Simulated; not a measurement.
# Be17O18, r2SCAN: a self-consistent calculation at fixed positions

Program: an electronic-structure code (development build), plane waves with its own PAW datasets. The cell is a crystal's, with a point defect. It was generated, and needn't be a real material.

## Input

Lengths are in Å, energies in eV and positions fractional. Keys for the starting density, mixing and convergence are left out.

```yaml
crystal:
  lattice:
    - [8.11332357, 0.0, 0.0]
    - [-4.05666179, 7.02634432, 0.0]
    - [0.0, 0.0, 4.36767252]
  atoms:
    - { symbol: Be, position: [0.111111111, 0.222222222, 0.0] }
    - { symbol: Be, position: [0.111111111, 0.555555556, 0.0] }
    - { symbol: Be, position: [0.444444444, 0.888888889, 0.0] }
    - { symbol: Be, position: [0.444444444, 0.222222222, 0.0] }
    - { symbol: Be, position: [0.444444444, 0.555555556, 0.0] }
    - { symbol: Be, position: [0.777777778, 0.888888889, 0.0] }
    - { symbol: Be, position: [0.777777778, 0.222222222, 0.0] }
    - { symbol: Be, position: [0.777777778, 0.555555556, 0.0] }
    - { symbol: Be, position: [0.222222222, 0.777777778, 0.5] }
    - { symbol: Be, position: [0.222222222, 0.111111111, 0.5] }
    - { symbol: Be, position: [0.222222222, 0.444444444, 0.5] }
    - { symbol: Be, position: [0.555555556, 0.777777778, 0.5] }
    - { symbol: Be, position: [0.555555556, 0.111111111, 0.5] }
    - { symbol: Be, position: [0.555555556, 0.444444444, 0.5] }
    - { symbol: Be, position: [0.888888889, 0.777777778, 0.5] }
    - { symbol: Be, position: [0.888888889, 0.111111111, 0.5] }
    - { symbol: Be, position: [0.888888889, 0.444444444, 0.5] }
    - { symbol: O, position: [0.111111111, 0.888888889, 0.379], spin: 0.25 }
    - { symbol: O, position: [0.111111111, 0.222222222, 0.379] }
    - { symbol: O, position: [0.111111111, 0.555555556, 0.379] }
    - { symbol: O, position: [0.444444444, 0.888888889, 0.379] }
    - { symbol: O, position: [0.444444444, 0.222222222, 0.379] }
    - { symbol: O, position: [0.444444444, 0.555555556, 0.379] }
    - { symbol: O, position: [0.777777778, 0.888888889, 0.379] }
    - { symbol: O, position: [0.777777778, 0.222222222, 0.379] }
    - { symbol: O, position: [0.777777778, 0.555555556, 0.379] }
    - { symbol: O, position: [0.222222222, 0.777777778, 0.879], spin: 0.25 }
    - { symbol: O, position: [0.222222222, 0.111111111, 0.879], spin: 0.25 }
    - { symbol: O, position: [0.222222222, 0.444444444, 0.879] }
    - { symbol: O, position: [0.555555556, 0.777777778, 0.879] }
    - { symbol: O, position: [0.555555556, 0.111111111, 0.879] }
    - { symbol: O, position: [0.555555556, 0.444444444, 0.879] }
    - { symbol: O, position: [0.888888889, 0.777777778, 0.879], spin: 0.25 }
    - { symbol: O, position: [0.888888889, 0.111111111, 0.879] }
    - { symbol: O, position: [0.888888889, 0.444444444, 0.879] }
kpoints:
  mp_grid: { grid: [3, 3, 4], shift: [0.0, 0.0, 0.0] }
magnetization:
  spin_polarized: true
scf:
  occupations: { method: fermi_dirac, width: 0.0157 }
hamiltonian:
  pseudopotentials: { kind: paw }
  xc: r2scan
basis:
  ecutwfc: 500
total_charge: -1
```

## Result

- Free energy: -11865.5145 eV per cell, -339.0147 eV per atom (its zero depends on the PAW datasets)
- Energy extrapolated to zero smearing: -11865.5117 eV per cell
- Valence electrons: 143
- k-points at the start of the run: 10
- Spin: collinear
- Total spin moment of the cell: about 1.0 μB

Electrons near each atom are the smooth valence density's integral over a sphere (radii in Å: Be 1.31, O 0.95). The spheres may overlap, only waves up to 11 Å⁻¹ are summed, and the values aren't ionic charges. The spin moments are the program's own, from other spheres that don't overlap.

| Atom | Electrons | Spin moment, μB |
|---|---|---|
| Be 1 | 4.42 | 0.00 |
| Be 2 | 4.42 | 0.00 |
| Be 3 | 4.42 | 0.00 |
| Be 4 | 4.42 | 0.00 |
| Be 5 | 4.41 | 0.00 |
| Be 6 | 4.42 | 0.00 |
| Be 7 | 4.44 | 0.00 |
| Be 8 | 4.42 | 0.00 |
| Be 9 | 4.38 | 0.00 |
| Be 10 | 4.38 | 0.00 |
| Be 11 | 4.42 | 0.00 |
| Be 12 | 4.42 | 0.00 |
| Be 13 | 4.41 | 0.00 |
| Be 14 | 4.42 | 0.00 |
| Be 15 | 4.38 | 0.00 |
| Be 16 | 4.41 | 0.00 |
| Be 17 | 4.41 | 0.00 |
| O 18 | 5.73 | 0.43 |
| O 19 | 5.98 | 0.00 |
| O 20 | 5.98 | 0.00 |
| O 21 | 5.98 | 0.00 |
| O 22 | 5.98 | 0.00 |
| O 23 | 5.98 | 0.00 |
| O 24 | 5.98 | 0.00 |
| O 25 | 5.98 | 0.00 |
| O 26 | 5.98 | 0.00 |
| O 27 | 5.85 | 0.12 |
| O 28 | 5.85 | 0.12 |
| O 29 | 5.98 | 0.01 |
| O 30 | 5.98 | 0.01 |
| O 31 | 5.98 | 0.00 |
| O 32 | 5.98 | 0.01 |
| O 33 | 5.85 | 0.12 |
| O 34 | 5.98 | 0.00 |
| O 35 | 5.98 | 0.00 |

Long-wave Fourier components of the smooth valence density, as its integral over the cell times exp(-iG·r), in electrons:

| h k l | d, Å | Re | Im |
|---|---|---|---|
| 0 1 0 | 7.026 | -1.07 | -0.87 |
| 1 0 0 | 7.026 | -1.07 | 0.87 |
| 1 -1 0 | 7.026 | -0.22 | 1.36 |
| 0 0 1 | 4.368 | -0.75 | 0.22 |
| 1 1 0 | 4.057 | -0.98 | 0.00 |
| 1 -2 0 | 4.057 | 0.49 | 0.84 |
| 2 -1 0 | 4.057 | 0.49 | 0.84 |
| 0 1 1 | 3.709 | -0.59 | -0.34 |
| 0 1 -1 | 3.709 | -0.42 | -0.47 |
| 1 0 1 | 3.709 | -0.42 | 0.47 |
| 1 0 -1 | 3.709 | -0.59 | 0.34 |
| 1 -1 1 | 3.709 | 0.00 | 0.68 |
| 1 -1 -1 | 3.709 | -0.20 | 0.60 |
| 0 2 0 | 3.513 | -0.25 | -0.77 |

This state isn't known to be the ground state.
